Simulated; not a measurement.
# CuF3, r2SCAN +U: a self-consistent calculation at fixed positions

Program: an electronic-structure code (development build), plane waves with its own PAW datasets. The cell is a known structure type with other elements put in, at an estimated volume. It was generated, and needn't be a real material.

## Input

Lengths are in Å, energies in eV and positions fractional. Keys for the starting density, mixing and convergence are left out.

```yaml
crystal:
  lattice:
    - [3.6646528, 0.0, 0.0]
    - [0.0, 3.6646528, 0.0]
    - [0.0, 0.0, 3.6646528]
  symmetry: { detect: false, time_reversal: true }
  atoms:
    - { symbol: Cu, position: [0.0, 0.0, 0.0], spin: 2.0 }
    - { symbol: F, position: [0.5, 0.0, 0.0] }
    - { symbol: F, position: [0.0, 0.5, 0.0] }
    - { symbol: F, position: [0.0, 0.0, 0.5] }
kpoints:
  mp_grid: { grid: [5, 5, 5], shift: [0.5, 0.5, 0.5] }
magnetization:
  spin_polarized: true
scf:
  occupations: { method: fermi_dirac }
hamiltonian:
  pseudopotentials: { kind: paw }
  xc: r2scan
  hubbard:
    projectors: all-electron-ortho-atomic
    sites: [{ species: Cu, l: d, u_eff: 5.53 }]
basis:
  ecutwfc: 500
```

## Result

- Free energy: -9056.0959 eV per cell, -2264.0240 eV per atom (its zero depends on the PAW datasets)
- Energy extrapolated to zero smearing: -9056.0923 eV per cell
- Valence electrons: 40
- k-points at the start of the run: 63
- Spin: collinear
- Total spin moment of the cell: about 2.0 μB

Electrons near each atom are the smooth valence density's integral over a sphere (radii in Å: Cu 1.40, F 0.96). The spheres may overlap, only waves up to 11 Å⁻¹ are summed, and the values aren't ionic charges. The spin moments are the program's own, from other spheres that don't overlap.

| Atom | Electrons | Spin moment, μB |
|---|---|---|
| Cu 1 | 20.10 | 1.37 |
| F 2 | 6.79 | 0.19 |
| F 3 | 6.79 | 0.19 |
| F 4 | 6.79 | 0.19 |

Eigenvalues of the Hubbard occupation matrices (spin up; spin down):

- Cu 1 3d: 0.99 0.99 0.99 0.99 0.99; 0.34 0.34 0.99 0.99 0.99

Long-wave Fourier components of the smooth valence density, as its integral over the cell times exp(-iG·r), in electrons:

| h k l | d, Å | Re | Im |
|---|---|---|---|
| 0 0 1 | 3.665 | 21.1 | 0.00 |
| 0 1 0 | 3.665 | 21.1 | 0.00 |
| 1 0 0 | 3.665 | 21.1 | 0.00 |
| 0 1 1 | 2.591 | 8.12 | 0.00 |
| 0 1 -1 | 2.591 | 8.12 | 0.00 |
| 1 0 1 | 2.591 | 8.12 | 0.00 |
| 1 0 -1 | 2.591 | 8.12 | 0.00 |
| 1 1 0 | 2.591 | 8.12 | 0.00 |
| 1 -1 0 | 2.591 | 8.12 | 0.00 |
| 1 1 1 | 2.116 | -1.03 | 0.00 |
| 1 1 -1 | 2.116 | -1.03 | 0.00 |
| 1 -1 1 | 2.116 | -1.03 | 0.00 |
| 1 -1 -1 | 2.116 | -1.03 | 0.00 |
| 0 0 2 | 1.832 | 21.3 | 0.00 |

This state isn't known to be the ground state.
